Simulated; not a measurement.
# TiS2Li, PBE0: a self-consistent calculation at fixed positions

Program: an electronic-structure code (development build), plane waves with its own PAW datasets. The cell is strained, with displaced atoms. It was generated, and needn't be a real material.

## Input

Lengths are in Å, energies in eV and positions fractional. Keys for the starting density, mixing and convergence are left out.

```yaml
crystal:
  lattice:
    - [1.668289, 2.819145, -0.060086]
    - [-1.765782, 2.875432, -0.003081]
    - [-0.101979, -0.065241, 6.360195]
  atoms:
    - { symbol: Ti, position: [0.953328, 0.995175, 0.994063], spin: 1.0 }
    - { symbol: S, position: [0.359423, 0.354319, 0.236415] }
    - { symbol: S, position: [0.651324, 0.676372, 0.762852] }
    - { symbol: Li, position: [0.016772, 0.97874, 0.493323] }
kpoints:
  mp_grid: { grid: [6, 6, 3], shift: [0, 0, 0] }
magnetization:
  spin_polarized: true
scf:
  occupations: { method: fermi_dirac }
hamiltonian:
  pseudopotentials: { kind: paw }
  xc: pbe0
basis:
  ecutwfc: 420
```

## Result

- Free energy: -4515.4453 eV per cell, -1128.8613 eV per atom (its zero depends on the PAW datasets)
- Energy extrapolated to zero smearing: -4515.4452 eV per cell
- Valence electrons: 27
- k-points at the start of the run: 56
- Spin: collinear
- Total spin moment of the cell: about 1.0 μB

Electrons near each atom are the smooth valence density's integral over a sphere (radii in Å: Ti 1.40, S 1.32, Li 1.40). The spheres may overlap, only waves up to 11 Å⁻¹ are summed, and the values aren't ionic charges. The spin moments are the program's own, from other spheres that don't overlap.

| Atom | Electrons | Spin moment, μB |
|---|---|---|
| Ti 1 | 11.09 | 0.69 |
| S 2 | 5.52 | 0.00 |
| S 3 | 5.56 | 0.00 |
| Li 4 | 2.83 | 0.00 |

Long-wave Fourier components of the smooth valence density, as its integral over the cell times exp(-iG·r), in electrons:

| h k l | d, Å | Re | Im |
|---|---|---|---|
| 0 0 1 | 6.356 | 8.72 | 0.27 |
| 0 0 2 | 3.178 | 3.52 | 0.70 |
| 0 1 0 | 2.984 | 6.28 | 0.76 |
| 1 0 0 | 2.895 | 5.51 | 1.98 |
| 1 1 0 | 2.846 | 6.73 | 2.53 |
| 0 1 1 | 2.719 | 0.99 | 0.53 |
| 0 1 -1 | 2.683 | 8.31 | -0.55 |
| 1 0 -1 | 2.675 | 7.82 | 1.83 |
| 1 1 -1 | 2.619 | 0.60 | 2.41 |
| 1 0 1 | 2.597 | 1.00 | 2.32 |
| 1 1 1 | 2.576 | 7.74 | 1.67 |
| 0 1 2 | 2.194 | 7.63 | 0.82 |
| 1 0 -2 | 2.183 | 8.46 | 0.76 |
| 0 1 -2 | 2.157 | 8.28 | -0.32 |

This state isn't known to be the ground state. A hybrid can settle in a wrong state on a partly filled d or f shell, so these values are doubtful.
